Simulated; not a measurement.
# FeCl2K2NiO2, r2SCAN: a self-consistent calculation at fixed positions

Program: an electronic-structure code (development build), plane waves with its own PAW datasets. The cell is a stack of two films. It was generated, and needn't be a real material.

## Input

Lengths are in Å, energies in eV and positions fractional. Keys for the starting density, mixing and convergence are left out.

```yaml
crystal:
  lattice:
    - [6.490954, 0.338064, 0.034667]
    - [-0.878768, 3.687954, 0.014121]
    - [0.039476, 0.041109, 7.447622]
  atoms:
    - { symbol: Fe, position: [0.9747, 0.656756, 0.085487], spin: 0.0 }
    - { symbol: Cl, position: [0.746972, 0.055138, 0.222722] }
    - { symbol: Cl, position: [0.234166, 0.762913, 0.269695] }
    - { symbol: K, position: [0.179088, 0.433753, 0.74499] }
    - { symbol: K, position: [0.758536, 0.704084, 0.586208] }
    - { symbol: Ni, position: [0.542994, 0.031303, 0.922143], spin: 0.67 }
    - { symbol: O, position: [0.790933, 0.174391, 0.859895] }
    - { symbol: O, position: [0.148615, 0.869737, 0.464971] }
kpoints:
  mp_grid: { grid: [3, 5, 3], shift: [0.0, 0.0, 0.5] }
magnetization:
  spin_polarized: true
scf:
  occupations: { method: fermi_dirac, width: 0.0245 }
  lower_state_search: "off"
hamiltonian:
  pseudopotentials: { kind: paw }
  xc: r2scan
basis:
  ecutwfc: 500
```

## Result

- Free energy: -16718.1553 eV per cell, -2089.7694 eV per atom (its zero depends on the PAW datasets)
- Valence electrons: 78
- Spin: collinear
- Total spin moment of the cell: about -2.0 μB

Electrons near each atom are the smooth valence density's integral over a sphere (radii in Å: Fe 1.40, Cl 1.28, K 1.40, Ni 1.38, O 0.95). The spheres may overlap, only waves up to 11 Å⁻¹ are summed, and the values aren't ionic charges. The spin moments are the program's own, from other spheres that don't overlap.

| Atom | Electrons | Spin moment, μB |
|---|---|---|
| Fe 1 | 15.09 | -3.11 |
| Cl 2 | 6.25 | -0.02 |
| Cl 3 | 6.69 | -0.02 |
| K 4 | 7.87 | 0.01 |
| K 5 | 7.86 | 0.00 |
| Ni 6 | 17.88 | 0.88 |
| O 7 | 5.68 | 0.14 |
| O 8 | 5.72 | 0.05 |

Long-wave Fourier components of the smooth valence density, as its integral over the cell times exp(-iG·r), in electrons:

| h k l | d, Å | Re | Im |
|---|---|---|---|
| 0 0 1 | 7.447 | 19.2 | 3.22 |
| 1 0 0 | 6.392 | 7.27 | 8.58 |
| 1 0 1 | 4.881 | -7.98 | -1.94 |
| 1 0 -1 | 4.821 | -1.59 | 20.2 |
| 0 1 0 | 3.728 | 10.7 | 12.8 |
| 0 0 2 | 3.724 | 6.01 | 2.40 |
| 1 -1 0 | 3.509 | -24.3 | -4.53 |
| 0 1 1 | 3.347 | 19.3 | -4.07 |
| 0 1 -1 | 3.321 | -5.56 | -6.15 |
| 1 0 2 | 3.235 | 0.05 | -13.5 |
| 1 0 -2 | 3.200 | -4.11 | 25.1 |
| 2 0 0 | 3.196 | 1.54 | -10.1 |
| 1 -1 -1 | 3.177 | -11.0 | -0.55 |
| 1 -1 1 | 3.171 | -32.6 | 0.90 |

This state isn't known to be the ground state.
